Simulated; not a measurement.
# AsAlS2, r2SCAN: a self-consistent calculation at fixed positions

Program: an electronic-structure code (development build), plane waves with its own PAW datasets. The cell is a known structure type with other elements put in, then strained and with its atoms displaced. It was generated, and needn't be a real material.

## Input

Lengths are in Å, energies in eV and positions fractional. Keys for the starting density, mixing and convergence are left out.

```yaml
crystal:
  lattice:
    - [3.48241, -0.114122, 0.150193]
    - [-1.840038, 2.894588, 0.00485]
    - [0.29352, 0.180409, 6.971016]
  atoms:
    - { symbol: As, position: [0.384879, 0.661696, 0.544849] }
    - { symbol: Al, position: [0.970566, 0.993224, 0.001829] }
    - { symbol: S, position: [0.240469, 0.654916, 0.188444] }
    - { symbol: S, position: [0.661865, 0.330693, 0.805304] }
kpoints:
  mp_grid: { grid: [6, 6, 3], shift: [0.0, 0.5, 0.0] }
magnetization:
  spin_polarized: false
scf:
  occupations: { method: gaussian, width: 0.0124 }
  lower_state_search: "off"
hamiltonian:
  pseudopotentials: { kind: paw }
  xc: r2scan
basis:
  ecutwfc: 500
```

## Result

- Free energy: -7217.8225 eV per cell, -1804.4556 eV per atom (its zero depends on the PAW datasets)
- Energy extrapolated to zero smearing: -7217.8223 eV per cell
- Valence electrons: 30
- k-points at the start of the run: 54
- Spin: not polarised

Electrons near each atom are the smooth valence density's integral over a sphere (radii in Å: As 1.40, Al 1.40, S 1.32). The spheres may overlap, only waves up to 11 Å⁻¹ are summed, and the values aren't ionic charges.

| Atom | Electrons |
|---|---|
| As 1 | 13.68 |
| Al 2 | 2.57 |
| S 3 | 5.54 |
| S 4 | 5.59 |

Long-wave Fourier components of the smooth valence density, as its integral over the cell times exp(-iG·r), in electrons:

| h k l | d, Å | Re | Im |
|---|---|---|---|
| 0 0 1 | 6.943 | -7.28 | 3.80 |
| 0 0 2 | 3.471 | 5.22 | -6.06 |
| 1 -1 0 | 3.054 | -4.84 | 8.97 |
| 1 0 0 | 2.867 | -7.97 | -6.68 |
| 1 -1 1 | 2.844 | 1.19 | -8.93 |
| 0 1 0 | 2.829 | -7.10 | 7.97 |
| 1 0 1 | 2.751 | 4.50 | 2.60 |
| 1 -1 -1 | 2.749 | 0.25 | -9.40 |
| 0 1 1 | 2.675 | 5.20 | -8.64 |
| 0 1 -1 | 2.568 | 2.94 | -6.01 |
| 1 0 -1 | 2.559 | 7.83 | 8.39 |
| 1 -1 2 | 2.347 | 6.19 | 8.58 |
| 1 0 2 | 2.331 | -9.48 | -1.81 |
| 0 0 3 | 2.314 | -8.15 | 6.00 |

This state isn't known to be the ground state.
